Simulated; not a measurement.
# Cs2SbNiCl6, PBE: a self-consistent calculation at fixed positions

Program: an electronic-structure code (development build), plane waves with its own PAW datasets. The cell is a known structure type with other elements put in, then strained and with its atoms displaced. It was generated, and needn't be a real material.

## Input

Lengths are in Å, energies in eV and positions fractional. Keys for the starting density, mixing and convergence are left out.

```yaml
crystal:
  lattice:
    - [0.039859, 5.207087, 5.09774]
    - [5.409418, -0.032275, 5.169874]
    - [5.501546, 5.371349, -0.124403]
  atoms:
    - { symbol: Cs, position: [0.233859, 0.250202, 0.274903] }
    - { symbol: Cs, position: [0.75927, 0.757494, 0.738487] }
    - { symbol: Sb, position: [0.980332, 0.993306, 0.034321] }
    - { symbol: Ni, position: [0.463319, 0.531745, 0.521827] }
    - { symbol: Cl, position: [0.748114, 0.241281, 0.230031] }
    - { symbol: Cl, position: [0.24391, 0.753789, 0.271567] }
    - { symbol: Cl, position: [0.251214, 0.737549, 0.761773] }
    - { symbol: Cl, position: [0.755691, 0.224552, 0.782608] }
    - { symbol: Cl, position: [0.227156, 0.2641, 0.752992] }
    - { symbol: Cl, position: [0.759191, 0.77585, 0.245703] }
kpoints:
  mp_grid: { grid: [3, 3, 3], shift: [0.5, 0.0, 0.0] }
magnetization:
  spin_polarized: false
scf:
  occupations: { method: fermi_dirac }
  lower_state_search: "off"
hamiltonian:
  pseudopotentials: { kind: paw }
  xc: pbe
basis:
  ecutwfc: 420
```

## Result

- Free energy: -30153.5198 eV per cell, -3015.3520 eV per atom (its zero depends on the PAW datasets)
- Energy extrapolated to zero smearing: -30153.4276 eV per cell
- Valence electrons: 93
- k-points at the start of the run: 14
- Spin: not polarised

Electrons near each atom are the smooth valence density's integral over a sphere (radii in Å: Cs 1.40, Sb 1.40, Ni 1.38, Cl 1.28). The spheres may overlap, only waves up to 11 Å⁻¹ are summed, and the values aren't ionic charges.

| Atom | Electrons |
|---|---|
| Cs 1 | 6.68 |
| Cs 2 | 6.68 |
| Sb 3 | 13.08 |
| Ni 4 | 17.03 |
| Cl 5 | 6.25 |
| Cl 6 | 6.22 |
| Cl 7 | 6.21 |
| Cl 8 | 6.21 |
| Cl 9 | 6.20 |
| Cl 10 | 6.31 |

Long-wave Fourier components of the smooth valence density, as its integral over the cell times exp(-iG·r), in electrons:

| h k l | d, Å | Re | Im |
|---|---|---|---|
| 0 0 1 | 6.278 | -3.66 | -0.22 |
| 0 1 0 | 6.138 | -1.90 | 3.81 |
| 1 1 1 | 6.080 | -1.41 | 1.10 |
| 1 0 0 | 6.023 | -1.03 | -2.38 |
| 0 1 1 | 5.434 | 26.5 | -10.3 |
| 1 0 1 | 5.301 | 27.5 | 3.42 |
| 1 1 0 | 5.193 | 27.4 | 4.98 |
| 1 1 2 | 3.842 | 24.4 | -6.36 |
| 0 1 -1 | 3.781 | 24.5 | 1.24 |
| 1 0 -1 | 3.772 | 22.8 | 10.7 |
| 1 -1 0 | 3.749 | 23.0 | 10.1 |
| 1 2 1 | 3.737 | 24.1 | -5.07 |
| 2 1 1 | 3.643 | 24.1 | 4.40 |
| 0 1 2 | 3.298 | -4.01 | 2.62 |

This state isn't known to be the ground state.
